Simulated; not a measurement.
# Be2Te2, a composed functional: a self-consistent calculation at fixed positions

Program: an electronic-structure code (development build), plane waves with its own PAW datasets. The cell is strained, with displaced atoms. It was generated, and needn't be a real material.

## Input

Lengths are in Å, energies in eV and positions fractional. Keys for the starting density, mixing and convergence are left out.

```yaml
crystal:
  lattice:
    - [-2.772895, -0.003263, 2.776811]
    - [2.772326, 0.002138, 2.776242]
    - [0.005401, 5.563017, -0.001125]
  atoms:
    - { symbol: Be, position: [0.073295, 0.029365, 0.961058] }
    - { symbol: Be, position: [0.482824, 0.456966, 0.542904] }
    - { symbol: Te, position: [0.994175, 0.480343, 0.248322] }
    - { symbol: Te, position: [0.562568, 0.024343, 0.736623] }
kpoints:
  mp_grid: { grid: [5, 5, 3], shift: [0.0, 0.0, 0.0] }
magnetization:
  spin_polarized: false
scf:
  occupations: { method: fermi_dirac }
  lower_state_search: "off"
hamiltonian:
  pseudopotentials: { kind: paw }
  xc: { exchange: r2scan, correlation: pbesol }
basis:
  ecutwfc: 500
```

## Result

- Free energy: -14197.2759 eV per cell, -3549.3190 eV per atom (its zero depends on the PAW datasets)
- Energy extrapolated to zero smearing: -14197.2759 eV per cell
- Valence electrons: 36
- k-points at the start of the run: 38
- Spin: not polarised

Electrons near each atom are the smooth valence density's integral over a sphere (radii in Å: Be 1.31, Te 1.40). The spheres may overlap, only waves up to 11 Å⁻¹ are summed, and the values aren't ionic charges.

| Atom | Electrons |
|---|---|
| Be 1 | 1.98 |
| Be 2 | 2.19 |
| Te 3 | 14.26 |
| Te 4 | 14.52 |

Long-wave Fourier components of the smooth valence density, as its integral over the cell times exp(-iG·r), in electrons:

| h k l | d, Å | Re | Im |
|---|---|---|---|
| 0 0 1 | 5.563 | -0.97 | 0.52 |
| 1 0 0 | 3.924 | 0.75 | 4.29 |
| 0 1 0 | 3.923 | -0.03 | -3.60 |
| 1 0 -1 | 3.209 | 5.45 | 18.7 |
| 0 1 1 | 3.208 | 0.68 | 19.9 |
| 0 1 -1 | 3.205 | -0.08 | -19.5 |
| 1 0 1 | 3.204 | -1.28 | -19.7 |
| 0 0 2 | 2.781 | -16.7 | -1.68 |
| 1 1 0 | 2.776 | -15.4 | 3.08 |
| 1 -1 0 | 2.773 | -16.4 | 2.63 |
| 1 1 -1 | 2.485 | 5.74 | -1.79 |
| 1 1 1 | 2.484 | -4.86 | 0.52 |
| 1 -1 -1 | 2.483 | 1.65 | -0.43 |
| 1 -1 1 | 2.480 | -0.53 | 0.21 |

This state isn't known to be the ground state.
